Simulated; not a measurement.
# Ge8O16, PBE +U: a self-consistent calculation at fixed positions

Program: an electronic-structure code (development build), plane waves with its own PAW datasets. The cell is a crystal's, with a point defect. It was generated, and needn't be a real material.

## Input

Lengths are in Å, energies in eV and positions fractional. Keys for the starting density, mixing and convergence are left out.

```yaml
crystal:
  lattice:
    - [4.45788306, 4.45788306, 0.0]
    - [-4.45788306, 4.45788306, 0.0]
    - [0.0, 0.0, 5.88440564]
  atoms:
    - { symbol: Ge, position: [0.0, 0.013558272, 0.017293714] }
    - { symbol: Ge, position: [0.0, 0.013558272, 0.482706286] }
    - { symbol: Ge, position: [0.5, 0.5, 0.0] }
    - { symbol: Ge, position: [0.5, 0.5, 0.5] }
    - { symbol: Ge, position: [0.5, 0.0, 0.25] }
    - { symbol: Ge, position: [0.5, 0.0, 0.75] }
    - { symbol: Ge, position: [0.0, 0.5, 0.25] }
    - { symbol: Ge, position: [0.0, 0.478919707, 0.75] }
    - { symbol: O, position: [0.304, 0.0, 0.0] }
    - { symbol: O, position: [0.304, 0.0, 0.5] }
    - { symbol: O, position: [0.804, 0.5, 0.0] }
    - { symbol: O, position: [0.804, 0.5, 0.5] }
    - { symbol: O, position: [0.696, 0.0, 0.0] }
    - { symbol: O, position: [0.696, 0.0, 0.5] }
    - { symbol: O, position: [0.196, 0.5, 0.0] }
    - { symbol: O, position: [0.196, 0.5, 0.5] }
    - { symbol: O, position: [0.5, 0.696, 0.25] }
    - { symbol: O, position: [0.5, 0.696, 0.75] }
    - { symbol: O, position: [0.0, 0.196, 0.25] }
    - { symbol: O, position: [0.0, 0.196, 0.75] }
    - { symbol: O, position: [0.5, 0.304, 0.25] }
    - { symbol: O, position: [0.5, 0.304, 0.75] }
    - { symbol: O, position: [0.0, 0.804, 0.25] }
    - { symbol: O, position: [0.0, 0.804, 0.75], spin: 1.0 }
kpoints:
  mp_grid: { grid: [3, 3, 3], shift: [0.5, 0.5, 0.0] }
magnetization:
  spin_polarized: true
scf:
  occupations: { method: fermi_dirac, width: 0.0117 }
hamiltonian:
  pseudopotentials: { kind: paw }
  xc: pbe
  hubbard:
    projectors: all-electron-ortho-atomic
    sites: [{ species: O, l: p, u_eff: 5.68 }]
basis:
  ecutwfc: 420
total_charge: 1
```

## Result

- Free energy: -43410.1526 eV per cell, -1808.7564 eV per atom (its zero depends on the PAW datasets)
- Energy extrapolated to zero smearing: -43410.1526 eV per cell
- Valence electrons: 207
- k-points at the start of the run: 8
- Spin: collinear

Electrons near each atom are the smooth valence density's integral over a sphere (radii in Å: Ge 1.40, O 0.95). The spheres may overlap, only waves up to 11 Å⁻¹ are summed, and the values aren't ionic charges. The spin moments are the program's own, from other spheres that don't overlap.

| Atom | Electrons | Spin moment, μB |
|---|---|---|
| Ge 1 | 14.10 | 0.00 |
| Ge 2 | 14.10 | 0.00 |
| Ge 3 | 13.96 | 0.00 |
| Ge 4 | 13.96 | 0.00 |
| Ge 5 | 13.95 | 0.00 |
| Ge 6 | 13.97 | 0.00 |
| Ge 7 | 13.96 | 0.00 |
| Ge 8 | 14.09 | 0.00 |
| O 9 | 5.83 | 0.01 |
| O 10 | 5.83 | 0.01 |
| O 11 | 5.83 | 0.01 |
| O 12 | 5.83 | 0.01 |
| O 13 | 5.83 | 0.01 |
| O 14 | 5.83 | 0.01 |
| O 15 | 5.83 | 0.01 |
| O 16 | 5.83 | 0.01 |
| O 17 | 5.84 | 0.00 |
| O 18 | 5.83 | 0.00 |
| O 19 | 5.95 | 0.00 |
| O 20 | 5.88 | 0.00 |
| O 21 | 5.83 | 0.00 |
| O 22 | 5.84 | 0.00 |
| O 23 | 5.84 | 0.00 |
| O 24 | 5.50 | 0.83 |

Long-wave Fourier components of the smooth valence density, as its integral over the cell times exp(-iG·r), in electrons:

| h k l | d, Å | Re | Im |
|---|---|---|---|
| 0 1 0 | 6.304 | -0.11 | -3.84 |
| 1 0 0 | 6.304 | -0.28 | 0.00 |
| 0 0 1 | 5.884 | 0.00 | -2.83 |
| 1 1 0 | 4.458 | -0.07 | -3.53 |
| 1 -1 0 | 4.458 | -0.07 | 3.53 |
| 0 1 1 | 4.302 | 1.55 | -2.39 |
| 0 1 -1 | 4.302 | -1.55 | 2.39 |
| 1 0 1 | 4.302 | 0.00 | -2.61 |
| 1 0 -1 | 4.302 | 0.00 | 2.61 |
| 1 1 1 | 3.553 | 1.41 | -2.22 |
| 1 1 -1 | 3.553 | -1.41 | 2.22 |
| 1 -1 1 | 3.553 | -1.41 | -2.22 |
| 1 -1 -1 | 3.553 | 1.41 | 2.22 |
| 0 2 0 | 3.152 | 84.6 | -0.93 |

This state isn't known to be the ground state.
